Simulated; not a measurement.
# WMo, B3LYP: a self-consistent calculation at fixed positions

Program: an electronic-structure code (development build), plane waves with its own PAW datasets. The system is an isolated atom, molecule or cluster in a periodic box.

## Input

Lengths are in Å, energies in eV and positions fractional. Keys for the starting density, mixing and convergence are left out.

```yaml
crystal:
  lattice:
    - [13.413902, 0.0, 0.0]
    - [0.0, 11.646411, 0.0]
    - [0.0, 0.0, 11.747497]
  atoms:
    - { symbol: W, position: [0.398969774, 0.450238389, 0.554080303], spin: 4.0 }
    - { symbol: Mo, position: [0.601030226, 0.549761611, 0.445919697], spin: -6.0 }
kpoints:
  mp_grid: { grid: [1, 1, 1], shift: [0, 0, 0] }
magnetization:
  spin_polarized: true
scf:
  occupations: { method: fermi_dirac, width: 0.0101 }
hamiltonian:
  pseudopotentials: { kind: paw }
  xc: b3lyp
basis:
  ecutwfc: 420
```

## Result

- Free energy: -15353.2727 eV per cell, -7676.6364 eV per atom (its zero depends on the PAW datasets)
- Valence electrons: 28
- k-points at the start of the run: 1
- Spin: collinear
- Total spin moment of the cell: about 0.0 μB

Electrons near each atom are the smooth valence density's integral over a sphere (radii in Å: W 1.40, Mo 1.40). The spheres may overlap, only waves up to 11 Å⁻¹ are summed, and the values aren't ionic charges. The spin moments are the program's own, from other spheres that don't overlap.

| Atom | Electrons | Spin moment, μB |
|---|---|---|
| W 1 | 12.03 | 3.95 |
| Mo 2 | 12.23 | -4.14 |

Long-wave Fourier components of the smooth valence density, as its integral over the cell times exp(-iG·r), in electrons:

| h k l | d, Å | Re | Im |
|---|---|---|---|
| 1 0 0 | 13.414 | -21.8 | -0.06 |
| 0 0 1 | 11.748 | -25.2 | 0.03 |
| 0 1 0 | 11.646 | -25.4 | -0.02 |
| 1 0 1 | 8.838 | 24.6 | 0.01 |
| 1 0 -1 | 8.838 | 14.6 | 0.02 |
| 1 1 0 | 8.794 | 15.2 | 0.02 |
| 1 -1 0 | 8.794 | 24.4 | 0.01 |
| 0 1 1 | 8.271 | 25.4 | 0.00 |
| 0 1 -1 | 8.271 | 20.3 | 0.01 |
| 1 1 1 | 7.040 | -20.2 | 0.02 |
| 1 1 -1 | 7.040 | -7.14 | 0.03 |
| 1 -1 1 | 7.040 | -24.5 | 0.00 |
| 1 -1 -1 | 7.040 | -19.5 | 0.02 |
| 2 0 0 | 6.707 | 7.44 | -0.04 |

This state isn't known to be the ground state.
